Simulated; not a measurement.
# Si2Sc4C4, r2SCAN: a self-consistent calculation at fixed positions

Program: an electronic-structure code (development build), plane waves with its own PAW datasets. The cell is disordered. It was generated, and needn't be a real material.

## Input

Lengths are in Å, energies in eV and positions fractional. Keys for the starting density, mixing and convergence are left out.

```yaml
crystal:
  lattice:
    - [4.410705, 0.692103, 0.54698]
    - [0.572994, 5.708081, 0.29964]
    - [-0.287732, -0.41197, 6.01514]
  atoms:
    - { symbol: Si, position: [0.035059, 0.484486, 0.537858] }
    - { symbol: Si, position: [0.752191, 0.933893, 0.492196] }
    - { symbol: Sc, position: [0.600645, 0.707029, 0.826192] }
    - { symbol: Sc, position: [0.89375, 0.175014, 0.832808] }
    - { symbol: Sc, position: [0.303222, 0.392383, 0.101211] }
    - { symbol: Sc, position: [0.203828, 0.916995, 0.212618] }
    - { symbol: C, position: [0.30622, 0.084661, 0.55588] }
    - { symbol: C, position: [0.744284, 0.235728, 0.315313] }
    - { symbol: C, position: [0.513609, 0.343578, 0.576665] }
    - { symbol: C, position: [0.185253, 0.789028, 0.586388] }
kpoints:
  mp_grid: { grid: [4, 3, 3], shift: [0.0, 0.0, 0.0] }
magnetization:
  spin_polarized: false
scf:
  occupations: { method: fermi_dirac }
  lower_state_search: "off"
hamiltonian:
  pseudopotentials: { kind: paw }
  xc: r2scan
basis:
  ecutwfc: 500
```

## Result

- Free energy: -10837.1561 eV per cell, -1083.7156 eV per atom (its zero depends on the PAW datasets)
- Energy extrapolated to zero smearing: -10837.0366 eV per cell
- Valence electrons: 68
- k-points at the start of the run: 19
- Spin: not polarised

Electrons near each atom are the smooth valence density's integral over a sphere (radii in Å: Si 1.40, Sc 1.40, C 1.06). The spheres may overlap, only waves up to 11 Å⁻¹ are summed, and the values aren't ionic charges.

| Atom | Electrons |
|---|---|
| Si 1 | 3.59 |
| Si 2 | 4.04 |
| Sc 3 | 9.71 |
| Sc 4 | 9.73 |
| Sc 5 | 9.56 |
| Sc 6 | 9.74 |
| C 7 | 3.68 |
| C 8 | 3.57 |
| C 9 | 3.57 |
| C 10 | 3.69 |

Long-wave Fourier components of the smooth valence density, as its integral over the cell times exp(-iG·r), in electrons:

| h k l | d, Å | Re | Im |
|---|---|---|---|
| 0 0 1 | 6.019 | 2.03 | 3.75 |
| 0 1 0 | 5.548 | 4.43 | -4.25 |
| 1 0 0 | 4.336 | -1.32 | -6.27 |
| 0 1 -1 | 4.160 | -1.83 | 0.71 |
| 0 1 1 | 4.003 | -6.35 | -3.41 |
| 1 1 0 | 3.948 | 10.0 | -5.41 |
| 1 0 1 | 3.644 | -14.4 | -2.38 |
| 1 0 -1 | 3.404 | 12.8 | 0.58 |
| 1 1 1 | 3.360 | 7.74 | -4.04 |
| 1 1 -1 | 3.245 | -6.72 | -0.87 |
| 1 -1 0 | 3.054 | 4.44 | 2.92 |
| 0 0 2 | 3.010 | -6.35 | -2.50 |
| 1 -1 1 | 2.806 | -3.11 | 12.2 |
| 0 2 0 | 2.774 | -6.56 | 4.27 |

This state isn't known to be the ground state.
